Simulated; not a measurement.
# Ni2SnMg, PBEsol: a self-consistent calculation at fixed positions

Program: an electronic-structure code (development build), plane waves with its own PAW datasets. The cell is a crystal's, with a point defect. It was generated, and needn't be a real material.

## Input

Lengths are in Å, energies in eV and positions fractional. Keys for the starting density, mixing and convergence are left out.

```yaml
crystal:
  lattice:
    - [-0.11653, 3.068079, 3.085242]
    - [2.970345, -0.069567, 3.038279]
    - [3.067672, 3.118442, -0.166893]
  atoms:
    - { symbol: Ni, position: [0.46209, 0.494601, 0.536136] }
    - { symbol: Sn, position: [0.988855, 0.002461, 0.009241] }
    - { symbol: Mg, position: [0.249959, 0.249486, 0.244983] }
    - { symbol: Ni, position: [0.744392, 0.762348, 0.785046] }
kpoints:
  mp_grid: { grid: [5, 5, 5], shift: [0.5, 0.0, 0.0] }
magnetization:
  spin_polarized: false
scf:
  occupations: { method: fermi_dirac, width: 0.0726 }
  lower_state_search: "off"
hamiltonian:
  pseudopotentials: { kind: paw }
  xc: pbesol
basis:
  ecutwfc: 420
```

## Result

- Free energy: -19471.6507 eV per cell, -4867.9127 eV per atom (its zero depends on the PAW datasets)
- Energy extrapolated to zero smearing: -19471.6277 eV per cell
- Valence electrons: 60
- k-points at the start of the run: 63
- Spin: not polarised

Electrons near each atom are the smooth valence density's integral over a sphere (radii in Å: Ni 1.38, Sn 1.40, Mg 1.40). The spheres may overlap, only waves up to 11 Å⁻¹ are summed, and the values aren't ionic charges.

| Atom | Electrons |
|---|---|
| Ni 1 | 17.51 |
| Sn 2 | 12.48 |
| Mg 3 | 9.32 |
| Ni 4 | 17.65 |

Long-wave Fourier components of the smooth valence density, as its integral over the cell times exp(-iG·r), in electrons:

| h k l | d, Å | Re | Im |
|---|---|---|---|
| 0 0 1 | 3.718 | -1.43 | 9.58 |
| 1 0 0 | 3.641 | -5.47 | 4.25 |
| 0 1 0 | 3.566 | -4.19 | 6.36 |
| 1 1 1 | 3.462 | -9.45 | -7.17 |
| 1 1 0 | 3.138 | 0.71 | 4.81 |
| 1 0 1 | 3.126 | 1.46 | 2.60 |
| 0 1 1 | 3.072 | 1.49 | 0.54 |
| 1 0 -1 | 2.275 | 33.7 | 8.70 |
| 0 1 -1 | 2.259 | 34.7 | 4.69 |
| 1 -1 0 | 2.200 | 34.2 | 4.04 |
| 1 1 2 | 2.182 | 32.7 | -7.20 |
| 2 1 1 | 2.173 | 33.3 | 1.19 |
| 1 2 1 | 2.123 | 32.8 | -2.68 |
| 1 1 -1 | 1.945 | -5.97 | 0.08 |

This state isn't known to be the ground state.
